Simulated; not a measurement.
# Ge2Fe2Y, PBE: a self-consistent calculation at fixed positions

Program: an electronic-structure code (development build), plane waves with its own PAW datasets. The cell is a known structure type with other elements put in, at an estimated volume. It was generated, and needn't be a real material.

## Input

Lengths are in Å, energies in eV and positions fractional. Keys for the starting density, mixing and convergence are left out.

```yaml
crystal:
  lattice:
    - [0.0, 3.967162, 0.0]
    - [3.967162, 0.0, 0.0]
    - [1.983581, 1.983581, -5.237917]
  atoms:
    - { symbol: Ge, position: [0.38, 0.38, 0.24] }
    - { symbol: Ge, position: [0.62, 0.62, 0.76] }
    - { symbol: Fe, position: [0.75, 0.25, 0.5] }
    - { symbol: Fe, position: [0.25, 0.75, 0.5] }
    - { symbol: "Y", position: [0.0, 0.0, 0.0] }
kpoints:
  mp_grid: { grid: [5, 5, 4], shift: [0.5, 0.5, 0.0] }
magnetization:
  spin_polarized: false
scf:
  occupations: { method: cold, width: 0.0253 }
  lower_state_search: "off"
hamiltonian:
  pseudopotentials: { kind: paw }
  xc: pbe
basis:
  ecutwfc: 420
```

## Result

- Free energy: -21401.6379 eV per cell, -4280.3276 eV per atom (its zero depends on the PAW datasets)
- Energy extrapolated to zero smearing: -21401.6381 eV per cell
- Valence electrons: 71
- k-points at the start of the run: 33
- Spin: not polarised

Electrons near each atom are the smooth valence density's integral over a sphere (radii in Å: Ge 1.40, Fe 1.40, Y 1.40). The spheres may overlap, only waves up to 11 Å⁻¹ are summed, and the values aren't ionic charges.

| Atom | Electrons |
|---|---|
| Ge 1 | 13.34 |
| Ge 2 | 13.34 |
| Fe 3 | 15.82 |
| Fe 4 | 15.82 |
| Y 5 | 8.82 |

Long-wave Fourier components of the smooth valence density, as its integral over the cell times exp(-iG·r), in electrons:

| h k l | d, Å | Re | Im |
|---|---|---|---|
| 0 0 1 | 5.238 | -18.7 | 0.00 |
| 0 1 0 | 3.710 | -9.22 | 0.00 |
| 0 1 1 | 3.710 | -9.22 | 0.00 |
| 1 0 0 | 3.710 | -9.22 | 0.00 |
| 1 0 1 | 3.710 | -9.22 | 0.00 |
| 1 1 1 | 2.805 | 1.41 | 0.00 |
| 1 -1 0 | 2.805 | 1.41 | 0.00 |
| 0 1 2 | 2.621 | 15.8 | 0.00 |
| 0 1 -1 | 2.621 | 15.8 | 0.00 |
| 1 0 2 | 2.621 | 15.8 | 0.00 |
| 1 0 -1 | 2.621 | 15.8 | 0.00 |
| 0 0 2 | 2.619 | 7.57 | 0.00 |
| 1 1 0 | 2.473 | 25.2 | 0.00 |
| 1 1 2 | 2.473 | 25.2 | 0.00 |

This state isn't known to be the ground state.
